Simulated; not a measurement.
# PB, a composed functional: a self-consistent calculation at fixed positions

Program: an electronic-structure code (development build), plane waves with its own PAW datasets. The cell matches entry 9008835 of the Crystallography Open Database, at 1.018 times its volume per atom.

## Input

Lengths are in Å, energies in eV and positions fractional. Keys for the starting density, mixing and convergence are left out.

```yaml
crystal:
  lattice:
    - [0.0, 2.28268, 2.28268]
    - [2.28268, 0.0, 2.28268]
    - [2.28268, 2.28268, 0.0]
  atoms:
    - { symbol: P, position: [0.25, 0.25, 0.25] }
    - { symbol: B, position: [0.0, 0.0, 0.0] }
kpoints:
  mp_grid: { grid: [7, 7, 7], shift: [0.0, 0.0, 0.0] }
magnetization:
  spin_polarized: false
scf:
  occupations: { method: tetrahedron }
  lower_state_search: "off"
hamiltonian:
  pseudopotentials: { kind: paw }
  xc: { exchange: rpw86, correlation: vwn5 }
basis:
  ecutwfc: 420
```

## Result

- Free energy: -947.6397 eV per cell, -473.8199 eV per atom (its zero depends on the PAW datasets)
- Valence electrons: 8
- k-points at the start of the run: 20
- Spin: not polarised

Electrons near each atom are the smooth valence density's integral over a sphere (radii in Å: P 1.39, B 1.15). The spheres may overlap, only waves up to 11 Å⁻¹ are summed, and the values aren't ionic charges.

| Atom | Electrons |
|---|---|
| P 1 | 5.21 |
| B 2 | 3.31 |

Long-wave Fourier components of the smooth valence density, as its integral over the cell times exp(-iG·r), in electrons:

| h k l | d, Å | Re | Im |
|---|---|---|---|
| 0 0 1 | 2.636 | 1.26 | -1.36 |
| 0 1 0 | 2.636 | 1.26 | -1.36 |
| 1 0 0 | 2.636 | 1.26 | -1.36 |
| 1 1 1 | 2.636 | 1.26 | 1.36 |
| 0 1 1 | 2.283 | 0.03 | 0.00 |
| 1 0 1 | 2.283 | 0.03 | 0.00 |
| 1 1 0 | 2.283 | 0.03 | 0.00 |
| 0 1 -1 | 1.614 | 0.06 | 0.00 |
| 1 0 -1 | 1.614 | 0.06 | 0.00 |
| 1 1 2 | 1.614 | 0.06 | 0.00 |
| 1 2 1 | 1.614 | 0.06 | 0.00 |
| 1 -1 0 | 1.614 | 0.06 | 0.00 |
| 2 1 1 | 1.614 | 0.06 | 0.00 |
| 0 1 2 | 1.377 | -0.09 | -0.28 |

This state isn't known to be the ground state.
